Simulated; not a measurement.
# B2Ho, a composed functional: a self-consistent calculation at fixed positions

Program: an electronic-structure code (development build), plane waves with its own PAW datasets. The cell is a known structure type with other elements put in, at an estimated volume. It was generated, and needn't be a real material.

## Input

Lengths are in Å, energies in eV and positions fractional. Keys for the starting density, mixing and convergence are left out.

```yaml
crystal:
  lattice:
    - [1.666197, 2.885936, 0.0]
    - [-1.666197, 2.885936, 0.0]
    - [0.0, 0.0, 3.586516]
  atoms:
    - { symbol: B, position: [0.3333, 0.3334, 0.5] }
    - { symbol: B, position: [0.6666, 0.6667, 0.5] }
    - { symbol: Ho, position: [0.0, 0.0, 0.0] }
kpoints:
  mp_grid: { grid: [6, 6, 5], shift: [0.0, 0.0, 0.5] }
magnetization:
  spin_polarized: false
scf:
  occupations: { method: cold, width: 0.1154 }
hamiltonian:
  pseudopotentials: { kind: paw }
  xc: { exchange: r2scan, correlation: pbesol }
basis:
  ecutwfc: 500
```

## Result

- Free energy: -11655.0082 eV per cell, -3885.0027 eV per atom (its zero depends on the PAW datasets)
- Energy extrapolated to zero smearing: -11654.9983 eV per cell
- Valence electrons: 27
- k-points at the start of the run: 92 (the crystal's symmetry wasn't imposed)
- Spin: not polarised

Electrons near each atom are the smooth valence density's integral over a sphere (radii in Å: B 1.15, Ho 1.40). The spheres may overlap, only waves up to 11 Å⁻¹ are summed, and the values aren't ionic charges.

| Atom | Electrons |
|---|---|
| B 1 | 3.00 |
| B 2 | 3.00 |
| Ho 3 | 19.16 |

Long-wave Fourier components of the smooth valence density, as its integral over the cell times exp(-iG·r), in electrons:

| h k l | d, Å | Re | Im |
|---|---|---|---|
| 0 0 1 | 3.587 | 11.6 | 0.00 |
| 0 1 0 | 2.886 | 11.7 | 0.00 |
| 1 0 0 | 2.886 | 11.7 | 0.00 |
| 1 1 0 | 2.886 | 11.7 | 0.00 |
| 0 1 1 | 2.248 | 11.4 | 0.00 |
| 0 1 -1 | 2.248 | 11.3 | 0.00 |
| 1 0 1 | 2.248 | 11.4 | 0.00 |
| 1 0 -1 | 2.248 | 11.3 | 0.00 |
| 1 1 1 | 2.248 | 11.3 | 0.00 |
| 1 1 -1 | 2.248 | 11.4 | 0.00 |
| 0 0 2 | 1.793 | 8.43 | 0.00 |
| 1 -1 0 | 1.666 | 7.40 | 0.00 |
| 1 2 0 | 1.666 | 7.40 | 0.00 |
| 2 1 0 | 1.666 | 7.40 | 0.00 |

This state isn't known to be the ground state.
